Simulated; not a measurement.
# Li8Co4Sn4S15Se, r2SCAN: a self-consistent calculation at fixed positions

Program: an electronic-structure code (development build), plane waves with its own PAW datasets. The cell is a crystal's, with a point defect. It was generated, and needn't be a real material.

## Input

Lengths are in Å, energies in eV and positions fractional. Keys for the starting density, mixing and convergence are left out.

```yaml
crystal:
  lattice:
    - [6.374288, 0.038316, -8.111245]
    - [0.044249, 6.678626, 0.00292]
    - [6.427382, 0.045239, 8.150983]
  atoms:
    - { symbol: Li, position: [0.409513, 0.155104, 0.8692] }
    - { symbol: Li, position: [0.911132, 0.166234, 0.347926] }
    - { symbol: Li, position: [0.411178, 0.844737, 0.367039] }
    - { symbol: Li, position: [0.913275, 0.820447, 0.86461] }
    - { symbol: Li, position: [0.030624, 0.647131, 0.271558] }
    - { symbol: Li, position: [0.546168, 0.66938, 0.752355] }
    - { symbol: Li, position: [0.057869, 0.332942, 0.767821] }
    - { symbol: Li, position: [0.561333, 0.332751, 0.25611] }
    - { symbol: Co, position: [0.305222, 0.322651, 0.510286] }
    - { symbol: Co, position: [0.793243, 0.324012, 0.999501] }
    - { symbol: Co, position: [0.308643, 0.68729, 0.012017] }
    - { symbol: Co, position: [0.799756, 0.67891, 0.501228] }
    - { symbol: Sn, position: [0.163636, 0.192267, 0.121416] }
    - { symbol: Sn, position: [0.673292, 0.185569, 0.616752] }
    - { symbol: Sn, position: [0.178695, 0.832333, 0.629326] }
    - { symbol: Sn, position: [0.679232, 0.835492, 0.135846] }
    - { symbol: S, position: [0.116236, 0.328029, 0.30172] }
    - { symbol: S, position: [0.604928, 0.333052, 0.824396] }
    - { symbol: S, position: [0.117101, 0.686805, 0.809736] }
    - { symbol: S, position: [0.609222, 0.673762, 0.323187] }
    - { symbol: S, position: [0.474293, 0.203647, 0.441788] }
    - { symbol: S, position: [0.982755, 0.180817, 0.954292] }
    - { symbol: S, position: [0.468472, 0.806808, 0.936633] }
    - { symbol: S, position: [0.979239, 0.790986, 0.436296] }
    - { symbol: S, position: [0.224652, 0.844392, 0.182713] }
    - { symbol: S, position: [0.73714, 0.842204, 0.675103] }
    - { symbol: S, position: [0.228333, 0.133448, 0.674713] }
    - { symbol: S, position: [0.741533, 0.169494, 0.183048] }
    - { symbol: Se, position: [0.35175, 0.332372, 0.076314] }
    - { symbol: S, position: [0.865509, 0.350865, 0.570537] }
    - { symbol: S, position: [0.358948, 0.659675, 0.563667] }
    - { symbol: S, position: [0.858725, 0.646024, 0.074315] }
kpoints:
  mp_grid: { grid: [2, 3, 2], shift: [0.0, 0.0, 0.0] }
magnetization:
  spin_polarized: false
scf:
  occupations: { method: fermi_dirac }
  lower_state_search: "off"
hamiltonian:
  pseudopotentials: { kind: paw }
  xc: r2scan
basis:
  ecutwfc: 500
```

## Result

- Free energy: -65405.3093 eV per cell, -2043.9159 eV per atom (its zero depends on the PAW datasets)
- Energy extrapolated to zero smearing: -65404.6986 eV per cell
- Valence electrons: 254
- k-points at the start of the run: 8
- Spin: not polarised

Electrons near each atom are the smooth valence density's integral over a sphere (radii in Å: Li 1.40, Co 1.39, Sn 1.40, S 1.32, Se 1.40). The spheres may overlap, only waves up to 11 Å⁻¹ are summed, and the values aren't ionic charges.

| Atom | Electrons |
|---|---|
| Li 1 | 2.77 |
| Li 2 | 2.85 |
| Li 3 | 2.75 |
| Li 4 | 2.70 |
| Li 5 | 3.16 |
| Li 6 | 2.83 |
| Li 7 | 2.71 |
| Li 8 | 2.86 |
| Co 9 | 16.41 |
| Co 10 | 16.48 |
| Co 11 | 16.47 |
| Co 12 | 16.51 |
| Sn 13 | 12.71 |
| Sn 14 | 12.27 |
| Sn 15 | 12.61 |
| Sn 16 | 12.26 |
| S 17 | 5.48 |
| S 18 | 5.30 |
| S 19 | 5.40 |
| S 20 | 5.34 |
| S 21 | 5.44 |
| S 22 | 5.51 |
| S 23 | 5.39 |
| S 24 | 5.40 |
| S 25 | 5.34 |
| S 26 | 5.38 |
| S 27 | 5.63 |
| S 28 | 5.46 |
| Se 29 | 15.26 |
| S 30 | 5.32 |
| S 31 | 5.37 |
| S 32 | 5.34 |

Long-wave Fourier components of the smooth valence density, as its integral over the cell times exp(-iG·r), in electrons:

| h k l | d, Å | Re | Im |
|---|---|---|---|
| 0 0 1 | 10.090 | 7.84 | -6.70 |
| 1 0 0 | 10.027 | -6.07 | -7.96 |
| 1 0 -1 | 8.131 | -2.37 | -8.85 |
| 0 1 0 | 6.678 | -13.0 | -8.69 |
| 1 0 1 | 6.400 | -4.86 | -6.43 |
| 0 1 1 | 5.597 | -7.54 | -5.94 |
| 1 1 0 | 5.584 | -2.65 | 6.04 |
| 0 1 -1 | 5.541 | 1.12 | -12.7 |
| 1 -1 0 | 5.533 | 9.05 | -3.41 |
| 1 -1 -1 | 5.163 | -31.3 | 50.0 |
| 1 1 -1 | 5.159 | 27.3 | -43.3 |
| 0 0 2 | 5.045 | 54.8 | -48.3 |
| 2 0 0 | 5.014 | -64.7 | 13.5 |
| 1 0 -2 | 5.003 | 3.29 | -6.97 |

This state isn't known to be the ground state.
